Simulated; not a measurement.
# Cs6Al2F11, a composed functional: a self-consistent calculation at fixed positions

Program: an electronic-structure code (development build), plane waves with its own PAW datasets. The cell is a crystal's, with a point defect. It was generated, and needn't be a real material.

## Input

Lengths are in Å, energies in eV and positions fractional. Keys for the starting density, mixing and convergence are left out.

```yaml
crystal:
  lattice:
    - [-4.862534, 9.699416, 4.882075]
    - [4.770835, -0.039047, 4.86847]
    - [4.608733, 4.66128, 0.123055]
  atoms:
    - { symbol: Cs, position: [0.118625, 0.401155, 0.237023] }
    - { symbol: Cs, position: [0.634679, 0.889756, 0.26171] }
    - { symbol: Cs, position: [0.377626, 0.139086, 0.743125] }
    - { symbol: Cs, position: [0.86292, 0.630667, 0.730347] }
    - { symbol: Cs, position: [0.006014, 0.023485, 0.995901] }
    - { symbol: Cs, position: [0.510862, 0.548963, 0.990205] }
    - { symbol: Al, position: [0.249304, 0.730712, 0.507988] }
    - { symbol: Al, position: [0.742053, 0.271847, 0.503352] }
    - { symbol: F, position: [0.144795, 0.841525, 0.295321] }
    - { symbol: F, position: [0.656188, 0.392558, 0.235585] }
    - { symbol: F, position: [0.160638, 0.831824, 0.67688] }
    - { symbol: F, position: [0.655902, 0.340181, 0.712948] }
    - { symbol: F, position: [0.850608, 0.169115, 0.664807] }
    - { symbol: F, position: [0.338715, 0.667333, 0.316096] }
    - { symbol: F, position: [0.844017, 0.181727, 0.322392] }
    - { symbol: F, position: [0.174568, 0.465969, 0.64056] }
    - { symbol: F, position: [0.674875, 0.979523, 0.677635] }
    - { symbol: F, position: [0.354049, 0.06332, 0.278236] }
    - { symbol: F, position: [0.844956, 0.51559, 0.327841] }
kpoints:
  mp_grid: { grid: [2, 3, 4], shift: [0.5, 0.0, 0.0] }
magnetization:
  spin_polarized: false
scf:
  occupations: { method: fermi_dirac, width: 0.0998 }
  lower_state_search: "off"
hamiltonian:
  pseudopotentials: { kind: paw }
  xc: { exchange: r2scan, correlation: pbesol }
basis:
  ecutwfc: 500
```

## Result

- Free energy: -44211.5282 eV per cell, -2326.9225 eV per atom (its zero depends on the PAW datasets)
- Energy extrapolated to zero smearing: -44211.4781 eV per cell
- Valence electrons: 137
- k-points at the start of the run: 12
- Spin: not polarised

Electrons near each atom are the smooth valence density's integral over a sphere (radii in Å: Cs 1.40, Al 1.40, F 0.96). The spheres may overlap, only waves up to 11 Å⁻¹ are summed, and the values aren't ionic charges.

| Atom | Electrons |
|---|---|
| Cs 1 | 6.68 |
| Cs 2 | 6.68 |
| Cs 3 | 6.68 |
| Cs 4 | 6.68 |
| Cs 5 | 6.70 |
| Cs 6 | 6.73 |
| Al 7 | 5.01 |
| Al 8 | 5.23 |
| F 9 | 6.76 |
| F 10 | 6.75 |
| F 11 | 6.82 |
| F 12 | 6.82 |
| F 13 | 6.81 |
| F 14 | 6.86 |
| F 15 | 6.83 |
| F 16 | 6.85 |
| F 17 | 6.82 |
| F 18 | 6.72 |
| F 19 | 6.84 |

Long-wave Fourier components of the smooth valence density, as its integral over the cell times exp(-iG·r), in electrons:

| h k l | d, Å | Re | Im |
|---|---|---|---|
| 1 0 0 | 11.166 | 4.13 | 7.17 |
| 0 1 0 | 5.802 | -0.29 | -5.87 |
| 0 1 1 | 5.679 | 4.86 | 5.71 |
| 1 0 1 | 5.618 | -11.4 | 0.65 |
| 2 0 0 | 5.583 | -21.0 | -5.66 |
| 1 -1 0 | 5.574 | -18.3 | -4.79 |
| 1 1 1 | 5.509 | -15.4 | -8.74 |
| 0 0 1 | 5.324 | -18.1 | -7.57 |
| 1 1 0 | 4.808 | 18.9 | -2.07 |
| 2 0 1 | 4.760 | 27.4 | -3.71 |
| 1 -1 -1 | 4.708 | 20.2 | -7.34 |
| 2 -1 0 | 4.441 | -7.78 | 2.80 |
| 2 1 1 | 4.431 | -7.82 | 1.72 |
| 1 0 -1 | 4.267 | -0.08 | -2.67 |

This state isn't known to be the ground state.
